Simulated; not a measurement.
# Bi4Zn3Cd, PBE: a self-consistent calculation at fixed positions

Program: an electronic-structure code (development build), plane waves with its own PAW datasets. The cell is a crystal's, with a point defect. It was generated, and needn't be a real material.

## Input

Lengths are in Å, energies in eV and positions fractional. Keys for the starting density, mixing and convergence are left out.

```yaml
crystal:
  lattice:
    - [7.213827, 4.174835, 0.017446]
    - [-2.376342, 4.125875, 0.016206]
    - [0.001, 0.030744, 7.803724]
  atoms:
    - { symbol: Bi, position: [0.169787, 0.517439, 0.379827] }
    - { symbol: Bi, position: [0.667148, 0.002525, 0.386758] }
    - { symbol: Bi, position: [0.340689, 0.001771, 0.884438] }
    - { symbol: Bi, position: [0.83347, 0.504189, 0.880794] }
    - { symbol: Zn, position: [0.170543, 0.4936, 0.000497] }
    - { symbol: Zn, position: [0.66184, 0.002418, 0.000796] }
    - { symbol: Cd, position: [0.336991, 0.020831, 0.492148] }
    - { symbol: Zn, position: [0.829394, 0.50188, 0.498703] }
kpoints:
  mp_grid: { grid: [2, 4, 3], shift: [0.5, 0.0, 0.0] }
magnetization:
  spin_polarized: false
scf:
  occupations: { method: fermi_dirac }
  lower_state_search: "off"
hamiltonian:
  pseudopotentials: { kind: paw }
  xc: pbe
basis:
  ecutwfc: 420
```

## Result

- Free energy: -67795.1841 eV per cell, -8474.3980 eV per atom (its zero depends on the PAW datasets)
- Energy extrapolated to zero smearing: -67795.0400 eV per cell
- Valence electrons: 116
- k-points at the start of the run: 12
- Spin: not polarised

Electrons near each atom are the smooth valence density's integral over a sphere (radii in Å: Bi 1.40, Zn 1.40, Cd 1.40). The spheres may overlap, only waves up to 11 Å⁻¹ are summed, and the values aren't ionic charges.

| Atom | Electrons |
|---|---|
| Bi 1 | 12.79 |
| Bi 2 | 12.77 |
| Bi 3 | 12.76 |
| Bi 4 | 12.73 |
| Zn 5 | 10.98 |
| Zn 6 | 10.99 |
| Cd 7 | 18.73 |
| Zn 8 | 10.99 |

Long-wave Fourier components of the smooth valence density, as its integral over the cell times exp(-iG·r), in electrons:

| h k l | d, Å | Re | Im |
|---|---|---|---|
| 1 0 0 | 8.335 | -5.61 | -6.23 |
| 0 0 1 | 7.803 | -7.48 | -1.02 |
| 1 0 1 | 5.708 | 1.98 | 5.34 |
| 1 0 -1 | 5.685 | 4.83 | 5.07 |
| 0 1 0 | 4.761 | 6.52 | -1.41 |
| 2 0 0 | 4.167 | -42.6 | 6.15 |
| 1 1 0 | 4.138 | -44.8 | -3.05 |
| 1 -1 0 | 4.130 | -42.2 | -6.76 |
| 0 1 1 | 4.077 | -5.74 | 0.24 |
| 0 1 -1 | 4.052 | -6.62 | 1.42 |
| 0 0 2 | 3.902 | 47.9 | 41.1 |
| 2 0 1 | 3.682 | -17.8 | -11.5 |
| 2 0 -1 | 3.670 | 25.2 | -13.9 |
| 1 1 1 | 3.668 | 24.7 | 10.4 |

This state isn't known to be the ground state.
